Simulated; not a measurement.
# Zr2Ga2Ni4, PBE: a self-consistent calculation at fixed positions

Program: an electronic-structure code (development build), plane waves with its own PAW datasets. The cell is strained, with displaced atoms. It was generated, and needn't be a real material.

## Input

Lengths are in Å, energies in eV and positions fractional. Keys for the starting density, mixing and convergence are left out.

```yaml
crystal:
  lattice:
    - [-3.102228, 0.001709, 3.092882]
    - [3.108589, 0.009858, 3.099243]
    - [0.00815, 6.211745, 0.011567]
  atoms:
    - { symbol: Zr, position: [0.101332, 0.922295, 0.513304] }
    - { symbol: Zr, position: [0.465326, 0.542346, 0.032246] }
    - { symbol: Ga, position: [0.06002, 0.038201, 0.982246] }
    - { symbol: Ga, position: [0.467078, 0.535334, 0.541364] }
    - { symbol: Ni, position: [0.021305, 0.478711, 0.226961] }
    - { symbol: Ni, position: [0.448054, 0.043664, 0.803445] }
    - { symbol: Ni, position: [0.032736, 0.519076, 0.747242] }
    - { symbol: Ni, position: [0.540022, 0.025388, 0.292805] }
kpoints:
  mp_grid: { grid: [4, 4, 3], shift: [0.0, 0.0, 0.5] }
magnetization:
  spin_polarized: false
scf:
  occupations: { method: fermi_dirac }
  lower_state_search: "off"
hamiltonian:
  pseudopotentials: { kind: paw }
  xc: pbe
basis:
  ecutwfc: 420
```

## Result

- Free energy: -39293.0324 eV per cell, -4911.6290 eV per atom (its zero depends on the PAW datasets)
- Energy extrapolated to zero smearing: -39292.9486 eV per cell
- Valence electrons: 122
- k-points at the start of the run: 26
- Spin: not polarised

Electrons near each atom are the smooth valence density's integral over a sphere (radii in Å: Zr 1.40, Ga 1.40, Ni 1.38). The spheres may overlap, only waves up to 11 Å⁻¹ are summed, and the values aren't ionic charges.

| Atom | Electrons |
|---|---|
| Zr 1 | 10.46 |
| Zr 2 | 10.29 |
| Ga 3 | 12.57 |
| Ga 4 | 12.41 |
| Ni 5 | 17.81 |
| Ni 6 | 18.11 |
| Ni 7 | 17.93 |
| Ni 8 | 17.72 |

Long-wave Fourier components of the smooth valence density, as the integral over the cell of the density times exp(-iG·r), in electrons:

| h k l | d, Å | Re | Im |
|---|---|---|---|
| 0 0 1 | 6.212 | 3.34 | 3.00 |
| 0 1 0 | 4.390 | -1.26 | -0.96 |
| 1 0 0 | 4.381 | -1.13 | -19.5 |
| 0 1 1 | 3.592 | 2.49 | -7.33 |
| 1 0 1 | 3.581 | 17.2 | -0.74 |
| 1 0 -1 | 3.579 | -2.92 | -2.68 |
| 0 1 -1 | 3.577 | 7.31 | -6.69 |
| 0 0 2 | 3.106 | -21.0 | 5.26 |
| 1 -1 0 | 3.105 | -26.8 | -1.84 |
| 1 1 0 | 3.096 | -24.5 | 2.53 |
| 1 -1 -1 | 2.780 | -9.00 | -3.74 |
| 1 1 1 | 2.775 | -2.13 | -3.82 |
| 1 -1 1 | 2.775 | 12.3 | 4.33 |
| 1 1 -1 | 2.767 | -6.35 | -8.19 |

This state isn't known to be the ground state. Spin polarisation was switched off, and a magnetic state may lie much lower.
